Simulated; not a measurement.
# F6YCs2K, PBE: a self-consistent calculation at fixed positions

Program: an electronic-structure code (development build), plane waves with its own PAW datasets. The cell is a known structure type with other elements put in, then strained and with its atoms displaced. It was generated, and needn't be a real material.

## Input

Lengths are in Å, energies in eV and positions fractional. Keys for the starting density, mixing and convergence are left out.

```yaml
crystal:
  lattice:
    - [-0.070948, 4.703607, 4.408701]
    - [4.784957, -0.185858, 4.523611]
    - [4.775655, 4.809215, -0.176556]
  atoms:
    - { symbol: F, position: [0.747477, 0.248569, 0.263437], spin: 0.1 }
    - { symbol: F, position: [0.246385, 0.741443, 0.24597], spin: 0.1 }
    - { symbol: F, position: [0.255652, 0.743487, 0.756565], spin: 0.1 }
    - { symbol: F, position: [0.746366, 0.254456, 0.746686], spin: 0.1 }
    - { symbol: F, position: [0.248443, 0.248123, 0.745226], spin: 0.1 }
    - { symbol: F, position: [0.745262, 0.745124, 0.254698], spin: 0.1 }
    - { symbol: "Y", position: [0.004965, 0.997629, 0.003949], spin: 0.1 }
    - { symbol: Cs, position: [0.246088, 0.254816, 0.252006], spin: 0.1 }
    - { symbol: Cs, position: [0.758599, 0.747644, 0.753168], spin: 0.1 }
    - { symbol: K, position: [0.503057, 0.508253, 0.494067], spin: 0.1 }
kpoints:
  mp_grid: { grid: [4, 3, 3], shift: [0.0, 0.5, 0.0] }
magnetization:
  spin_polarized: true
scf:
  occupations: { method: fermi_dirac, width: 0.0655 }
hamiltonian:
  pseudopotentials: { kind: paw }
  xc: pbe
basis:
  ecutwfc: 420
total_charge: -1.0
```

## Result

- Free energy: -21584.4558 eV per cell, -2158.4456 eV per atom (its zero depends on the PAW datasets)
- Energy extrapolated to zero smearing: -21584.4327 eV per cell
- Valence electrons: 81
- k-points at the start of the run: 19
- Spin: collinear
- Total spin moment of the cell: about 0.7 μB

Electrons near each atom are the smooth valence density's integral over a sphere (radii in Å: F 0.96, Y 1.40, Cs 1.40, K 1.40). The spheres may overlap, only waves up to 11 Å⁻¹ are summed, and the values aren't ionic charges. The spin moments are the program's own, from other spheres that don't overlap.

| Atom | Electrons | Spin moment, μB |
|---|---|---|
| F 1 | 6.69 | 0.01 |
| F 2 | 6.69 | 0.01 |
| F 3 | 6.69 | 0.01 |
| F 4 | 6.68 | 0.01 |
| F 5 | 6.71 | 0.00 |
| F 6 | 6.72 | 0.00 |
| Y 7 | 8.89 | 0.21 |
| Cs 8 | 6.71 | 0.02 |
| Cs 9 | 6.71 | 0.01 |
| K 10 | 8.13 | 0.00 |

Long-wave Fourier components of the smooth valence density, as its integral over the cell times exp(-iG·r), in electrons:

| h k l | d, Å | Re | Im |
|---|---|---|---|
| 0 1 0 | 5.584 | -0.13 | 0.46 |
| 0 0 1 | 5.575 | 0.41 | -0.45 |
| 1 0 0 | 5.403 | 0.98 | -0.11 |
| 1 1 1 | 5.297 | 1.15 | -0.02 |
| 1 0 1 | 4.842 | 16.5 | -1.26 |
| 0 1 1 | 4.815 | 16.5 | 1.34 |
| 1 1 0 | 4.548 | 16.6 | -0.23 |
| 1 -1 0 | 3.444 | 7.66 | 0.13 |
| 0 1 -1 | 3.423 | 7.55 | 0.72 |
| 1 1 2 | 3.385 | 7.20 | 0.05 |
| 1 0 -1 | 3.329 | 7.17 | -1.19 |
| 1 2 1 | 3.283 | 6.59 | -0.58 |
| 2 1 1 | 3.216 | 6.33 | -3.36 |
| 1 -1 1 | 2.964 | 0.53 | -0.72 |

This state isn't known to be the ground state.
